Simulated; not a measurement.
# AgO2Fe, a composed functional: a self-consistent calculation at fixed positions

Program: an electronic-structure code (development build), plane waves with its own PAW datasets. The cell is strained, with displaced atoms. It was generated, and needn't be a real material.

## Input

Lengths are in Å, energies in eV and positions fractional. Keys for the starting density, mixing and convergence are left out.

```yaml
crystal:
  lattice:
    - [2.960346, 0.001111, 0.033323]
    - [-1.479211, 2.574131, -0.017252]
    - [-1.411908, 0.856279, 5.978826]
  atoms:
    - { symbol: Ag, position: [0.977975, 0.983474, 0.982551], spin: 0.0 }
    - { symbol: O, position: [0.112981, 0.894119, 0.333824], spin: 0.0 }
    - { symbol: O, position: [0.872522, 0.095079, 0.665576], spin: 0.0 }
    - { symbol: Fe, position: [0.516408, 0.513463, 0.490453], spin: 4.0 }
kpoints:
  mp_grid: { grid: [7, 7, 3], shift: [0, 0, 0] }
magnetization:
  spin_polarized: true
scf:
  occupations: { method: fermi_dirac }
hamiltonian:
  pseudopotentials: { kind: paw }
  xc:
    exchange: pbe
    correlation: pbe
    exx: [{ coeff: 0.34, omega: 1.034 }, { coeff: 0.125 }]
basis:
  ecutwfc: 420
```

## Result

- Free energy: -13206.6234 eV per cell, -3301.6558 eV per atom (its zero depends on the PAW datasets)
- Energy extrapolated to zero smearing: -13206.6234 eV per cell
- Valence electrons: 47
- k-points at the start of the run: 74
- Spin: collinear
- Total spin moment of the cell: about 5.0 μB

Electrons near each atom are the smooth valence density's integral over a sphere (radii in Å: Ag 1.40, O 0.95, Fe 1.40). The spheres may overlap, only waves up to 11 Å⁻¹ are summed, and the values aren't ionic charges. The spin moments are the program's own, from other spheres that don't overlap.

| Atom | Electrons | Spin moment, μB |
|---|---|---|
| Ag 1 | 18.38 | 0.03 |
| O 2 | 5.83 | 0.30 |
| O 3 | 5.85 | 0.28 |
| Fe 4 | 16.13 | 3.94 |

Long-wave Fourier components of the smooth valence density, as its integral over the cell times exp(-iG·r), in electrons:

| h k l | d, Å | Re | Im |
|---|---|---|---|
| 0 0 1 | 5.995 | -3.11 | 0.99 |
| 0 0 2 | 2.997 | 19.1 | 4.08 |
| 0 1 0 | 2.549 | 7.36 | 2.22 |
| 1 0 0 | 2.548 | 6.69 | 2.82 |
| 1 -1 -1 | 2.533 | 6.91 | 0.03 |
| 1 -1 0 | 2.480 | 22.1 | 0.20 |
| 0 1 1 | 2.475 | 21.2 | 2.05 |
| 1 0 -1 | 2.456 | 22.1 | -1.21 |
| 1 0 1 | 2.248 | 11.9 | 1.65 |
| 0 1 -1 | 2.235 | 12.3 | -1.59 |
| 1 -1 -2 | 2.209 | 11.8 | -3.06 |
| 1 -1 1 | 2.108 | -5.98 | 0.84 |
| 0 1 2 | 2.093 | -6.12 | 2.31 |
| 1 0 -2 | 2.071 | -5.72 | 0.94 |

This state isn't known to be the ground state.
